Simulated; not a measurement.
# Ba2CuBrO2, RPBE with spin-orbit coupling: a self-consistent calculation at fixed positions

Program: an electronic-structure code (development build), plane waves with its own PAW datasets. The cell is strained, with displaced atoms. It was generated, and needn't be a real material.

## Input

Lengths are in Å, energies in eV and positions fractional. Keys for the starting density, mixing and convergence are left out.

```yaml
crystal:
  lattice:
    - [4.371172, 0.006886, -0.074608]
    - [-2.179623, 3.801741, -0.072254]
    - [-2.354489, 0.975187, 10.412203]
  atoms:
    - { symbol: Ba, position: [0.743642, 0.287668, 0.226108] }
    - { symbol: Ba, position: [0.201595, 0.679888, 0.771979] }
    - { symbol: Cu, position: [0.537703, 0.553406, 0.5066], spin: 1, spin_axis: [-0.21964, 0.09097, 0.97133] }
    - { symbol: Br, position: [0.968626, 0.999314, 0.989361] }
    - { symbol: O, position: [0.423147, 0.545076, 0.307357] }
    - { symbol: O, position: [0.513355, 0.383985, 0.677948] }
kpoints:
  mp_grid: { grid: [5, 5, 2], shift: [0.0, 0.0, 0.0] }
magnetization:
  noncollinear: true
  spin_orbit: true
scf:
  occupations: { method: methfessel_paxton, width: 0.0559 }
hamiltonian:
  pseudopotentials: { kind: paw_fr }
  xc: rpbe
basis:
  ecutwfc: 420
```

## Result

- Free energy: -22493.6311 eV per cell, -3748.9385 eV per atom (its zero depends on the PAW datasets)
- Energy extrapolated to zero smearing: -22493.6311 eV per cell
- Valence electrons: 58
- k-points at the start of the run: 50
- Spin: spinor wavefunctions, with every site's spin moment under 0.01 μB

Electrons near each atom are the smooth valence density's integral over a sphere (radii in Å: Ba 1.40, Cu 1.40, Br 1.40, O 0.95). The spheres may overlap, only waves up to 11 Å⁻¹ are summed, and the values aren't ionic charges.

| Atom | Electrons |
|---|---|
| Ba 1 | 7.38 |
| Ba 2 | 7.38 |
| Cu 3 | 18.55 |
| Br 4 | 6.14 |
| O 5 | 5.57 |
| O 6 | 5.60 |

Long-wave Fourier components of the smooth valence density, as its integral over the cell times exp(-iG·r), in electrons:

| h k l | d, Å | Re | Im |
|---|---|---|---|
| 0 0 1 | 10.394 | -14.2 | 0.99 |
| 0 0 2 | 5.197 | 1.90 | -1.59 |
| 0 1 0 | 3.799 | -23.0 | 2.90 |
| 1 -1 -1 | 3.758 | -20.7 | -0.97 |
| 1 0 0 | 3.738 | -19.9 | 2.75 |
| 1 0 -1 | 3.733 | 16.9 | -3.08 |
| 1 -1 0 | 3.678 | 17.5 | 1.51 |
| 0 1 1 | 3.645 | 17.1 | -4.33 |
| 0 1 -1 | 3.495 | 25.3 | -4.15 |
| 0 0 3 | 3.465 | -6.14 | 3.93 |
| 1 -1 -2 | 3.406 | 27.4 | 3.41 |
| 1 0 1 | 3.335 | 27.2 | -1.49 |
| 1 0 -2 | 3.325 | -10.4 | 2.49 |
| 1 -1 1 | 3.235 | -10.9 | -0.12 |

This state isn't known to be the ground state.
